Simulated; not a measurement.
# EuSnS4Li2, PBE +U: a self-consistent calculation at fixed positions

Program: an electronic-structure code (development build), plane waves with its own PAW datasets. The cell is a known structure type with other elements put in, at an estimated volume. It was generated, and needn't be a real material.

## Input

Lengths are in Å, energies in eV and positions fractional. Keys for the starting density, mixing and convergence are left out.

```yaml
crystal:
  lattice:
    - [-3.29507088, 3.29507088, 3.87471822]
    - [3.29507088, -3.29507088, 3.87471822]
    - [3.29507088, 3.29507088, -3.87471822]
  atoms:
    - { symbol: Eu, position: [0.0, 0.0, 0.0] }
    - { symbol: Sn, position: [0.5, 0.5, 0.0] }
    - { symbol: S, position: [0.46722, 0.46722, 0.60724] }
    - { symbol: S, position: [0.53278, 0.14002, 0.0] }
    - { symbol: S, position: [0.85998, 0.85998, 0.39276] }
    - { symbol: S, position: [0.14002, 0.53278, 0.0] }
    - { symbol: Li, position: [0.75, 0.25, 0.5] }
    - { symbol: Li, position: [0.25, 0.75, 0.5] }
kpoints:
  mp_grid: { grid: [4, 4, 4], shift: [0.5, 0.5, 0.5] }
magnetization:
  spin_polarized: true
scf:
  occupations: { method: fermi_dirac }
hamiltonian:
  pseudopotentials: { kind: paw }
  xc: pbe
  hubbard: { projectors: atomic, sites: [{ species: Eu, l: f, u_eff: 5.91 }] }
basis:
  ecutwfc: 420
```

## Result

- Free energy: -18816.7894 eV per cell, -2352.0987 eV per atom (its zero depends on the PAW datasets)
- Energy extrapolated to zero smearing: -18816.7894 eV per cell
- Valence electrons: 61
- k-points at the start of the run: 11
- Spin: collinear
- Total spin moment of the cell: about 7.0 μB

Electrons near each atom are the smooth valence density's integral over a sphere (radii in Å: Eu 1.40, Sn 1.40, S 1.32, Li 1.40). The spheres may overlap, only waves up to 11 Å⁻¹ are summed, and the values aren't ionic charges. The spin moments are the program's own, from other spheres that don't overlap.

| Atom | Electrons | Spin moment, μB |
|---|---|---|
| Eu 1 | 14.80 | 6.91 |
| Sn 2 | 12.96 | 0.00 |
| S 3 | 5.52 | -0.01 |
| S 4 | 5.52 | -0.01 |
| S 5 | 5.52 | -0.01 |
| S 6 | 5.52 | -0.01 |
| Li 7 | 2.80 | 0.00 |
| Li 8 | 2.80 | 0.00 |

Eigenvalues of the Hubbard occupation matrices (spin up; spin down):

- Eu 1 4f: 1.00 1.00 1.00 1.00 1.00 1.00 1.00; 0.00 0.00 0.00 0.00 0.00 0.00 0.00

Long-wave Fourier components of the smooth valence density, as its integral over the cell times exp(-iG·r), in electrons:

| h k l | d, Å | Re | Im |
|---|---|---|---|
| 0 1 0 | 5.020 | -0.80 | 0.00 |
| 0 1 -1 | 5.020 | -0.80 | 0.00 |
| 1 0 0 | 5.020 | -0.80 | 0.00 |
| 1 0 -1 | 5.020 | -0.80 | 0.00 |
| 0 0 1 | 4.660 | 21.0 | 0.00 |
| 1 -1 0 | 4.660 | 21.0 | 0.00 |
| 1 1 -1 | 3.875 | 10.2 | 0.00 |
| 1 -1 1 | 3.295 | 13.4 | 0.00 |
| 1 -1 -1 | 3.295 | 13.4 | 0.00 |
| 1 1 0 | 2.979 | 21.0 | 8.44 |
| 0 2 -1 | 2.979 | 21.0 | -8.44 |
| 1 1 -2 | 2.979 | 21.0 | 8.44 |
| 2 0 -1 | 2.979 | 21.0 | -8.44 |
| 1 0 1 | 2.755 | 2.82 | -4.72 |

This state isn't known to be the ground state.
